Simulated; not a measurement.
# Ru2O4, PBE: a self-consistent calculation at fixed positions

Program: an electronic-structure code (development build), plane waves with its own PAW datasets. The cell is disordered. It was generated, and needn't be a real material.

## Input

Lengths are in Å, energies in eV and positions fractional. Keys for the starting density, mixing and convergence are left out.

```yaml
crystal:
  lattice:
    - [4.327961, 0.155683, 0.602358]
    - [0.081561, 3.440111, -0.159806]
    - [0.280711, -0.35225, 4.450654]
  atoms:
    - { symbol: Ru, position: [0.477398, 0.583805, 0.871721] }
    - { symbol: Ru, position: [0.258992, 0.176009, 0.377432] }
    - { symbol: O, position: [0.874687, 0.913417, 0.094764] }
    - { symbol: O, position: [0.955971, 0.40218, 0.057497] }
    - { symbol: O, position: [0.616776, 0.646546, 0.345181] }
    - { symbol: O, position: [0.919999, 0.727783, 0.548619] }
kpoints:
  mp_grid: { grid: [4, 5, 4], shift: [0.5, 0.5, 0.5] }
magnetization:
  spin_polarized: false
scf:
  occupations: { method: fermi_dirac }
  lower_state_search: "off"
hamiltonian:
  pseudopotentials: { kind: paw }
  xc: pbe
basis:
  ecutwfc: 420
```

## Result

- Free energy: -14009.6257 eV per cell, -2334.9376 eV per atom (its zero depends on the PAW datasets)
- Energy extrapolated to zero smearing: -14009.5067 eV per cell
- Valence electrons: 56
- k-points at the start of the run: 40
- Spin: not polarised

Electrons near each atom are the smooth valence density's integral over a sphere (radii in Å: Ru 1.40, O 0.95). The spheres may overlap, only waves up to 11 Å⁻¹ are summed, and the values aren't ionic charges.

| Atom | Electrons |
|---|---|
| Ru 1 | 14.69 |
| Ru 2 | 14.73 |
| O 3 | 5.44 |
| O 4 | 5.44 |
| O 5 | 5.48 |
| O 6 | 5.44 |

Long-wave Fourier components of the smooth valence density, as the integral over the cell of the density times exp(-iG·r), in electrons:

| h k l | d, Å | Re | Im |
|---|---|---|---|
| 0 0 1 | 4.345 | 0.95 | -6.94 |
| 1 0 0 | 4.274 | -3.55 | -3.07 |
| 1 0 1 | 3.417 | -4.14 | 0.12 |
| 0 1 0 | 3.408 | -7.59 | 3.80 |
| 0 1 -1 | 2.879 | 0.55 | 10.3 |
| 1 0 -1 | 2.776 | 0.15 | 10.8 |
| 1 1 0 | 2.773 | -4.26 | -6.70 |
| 1 -1 0 | 2.567 | 18.7 | 0.32 |
| 0 1 1 | 2.520 | -11.9 | -4.25 |
| 1 -1 1 | 2.468 | -7.87 | 7.30 |
| 1 1 1 | 2.361 | 7.54 | 9.19 |
| 1 1 -1 | 2.315 | 12.9 | -9.57 |
| 0 0 2 | 2.173 | 4.97 | 9.25 |
| 2 0 0 | 2.137 | 4.60 | 7.02 |

This state isn't known to be the ground state.
